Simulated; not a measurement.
# Nb4Pt4BSi3, a composed functional: a self-consistent calculation at fixed positions

Program: an electronic-structure code (development build), plane waves with its own PAW datasets. The cell is a crystal's, with a point defect. It was generated, and needn't be a real material.

## Input

Lengths are in Å, energies in eV and positions fractional. Keys for the starting density, mixing and convergence are left out.

```yaml
crystal:
  lattice:
    - [6.448921, -0.004335, -0.081831]
    - [-0.002581, 3.804272, 0.015144]
    - [-0.093893, 0.029186, 7.392593]
  atoms:
    - { symbol: Nb, position: [0.015616, 0.311955, 0.178782] }
    - { symbol: Nb, position: [0.466453, 0.786656, 0.646154] }
    - { symbol: Nb, position: [0.556137, 0.242577, 0.309793] }
    - { symbol: Nb, position: [0.002861, 0.766349, 0.821164] }
    - { symbol: Pt, position: [0.176036, 0.230912, 0.569762] }
    - { symbol: Pt, position: [0.367048, 0.802289, 0.108607] }
    - { symbol: Pt, position: [0.66712, 0.277585, 0.893824] }
    - { symbol: Pt, position: [0.84002, 0.770802, 0.450994] }
    - { symbol: B, position: [0.767406, 0.262306, 0.606421] }
    - { symbol: Si, position: [0.715562, 0.730703, 0.147536] }
    - { symbol: Si, position: [0.278739, 0.256065, 0.876756] }
    - { symbol: Si, position: [0.222773, 0.810832, 0.364924] }
kpoints:
  mp_grid: { grid: [3, 5, 3], shift: [0.0, 0.0, 0.5] }
magnetization:
  spin_polarized: false
scf:
  occupations: { method: fermi_dirac }
  lower_state_search: "off"
hamiltonian:
  pseudopotentials: { kind: paw }
  xc: { exchange: r2scan, correlation: pbesol }
basis:
  ecutwfc: 500
```

## Result

- Free energy: -70570.2885 eV per cell, -5880.8574 eV per atom (its zero depends on the PAW datasets)
- Energy extrapolated to zero smearing: -70570.1903 eV per cell
- Valence electrons: 139
- k-points at the start of the run: 23
- Spin: not polarised

Electrons near each atom are the smooth valence density's integral over a sphere (radii in Å: Nb 1.40, Pt 1.40, B 1.15, Si 1.40). The spheres may overlap, only waves up to 11 Å⁻¹ are summed, and the values aren't ionic charges.

| Atom | Electrons |
|---|---|
| Nb 1 | 11.31 |
| Nb 2 | 11.30 |
| Nb 3 | 11.54 |
| Nb 4 | 11.18 |
| Pt 5 | 17.47 |
| Pt 6 | 17.62 |
| Pt 7 | 17.19 |
| Pt 8 | 17.38 |
| B 9 | 2.73 |
| Si 10 | 4.27 |
| Si 11 | 3.95 |
| Si 12 | 4.57 |

Long-wave Fourier components of the smooth valence density, as its integral over the cell times exp(-iG·r), in electrons:

| h k l | d, Å | Re | Im |
|---|---|---|---|
| 0 0 1 | 7.391 | -6.06 | -0.93 |
| 1 0 0 | 6.447 | -2.51 | 0.95 |
| 1 0 -1 | 4.921 | -9.26 | -2.27 |
| 1 0 1 | 4.798 | -10.9 | 3.78 |
| 0 1 0 | 3.804 | 5.45 | -0.35 |
| 0 0 2 | 3.695 | 5.40 | -4.78 |
| 0 1 1 | 3.393 | -2.76 | -1.96 |
| 0 1 -1 | 3.372 | -5.31 | -2.75 |
| 1 -1 0 | 3.278 | -5.85 | -5.10 |
| 1 1 0 | 3.275 | -2.29 | -5.56 |
| 1 0 -2 | 3.242 | 33.6 | -2.79 |
| 2 0 0 | 3.224 | 2.45 | -1.00 |
| 1 0 2 | 3.171 | -26.5 | 4.98 |
| 1 -1 -1 | 3.019 | -33.0 | -7.05 |

This state isn't known to be the ground state.
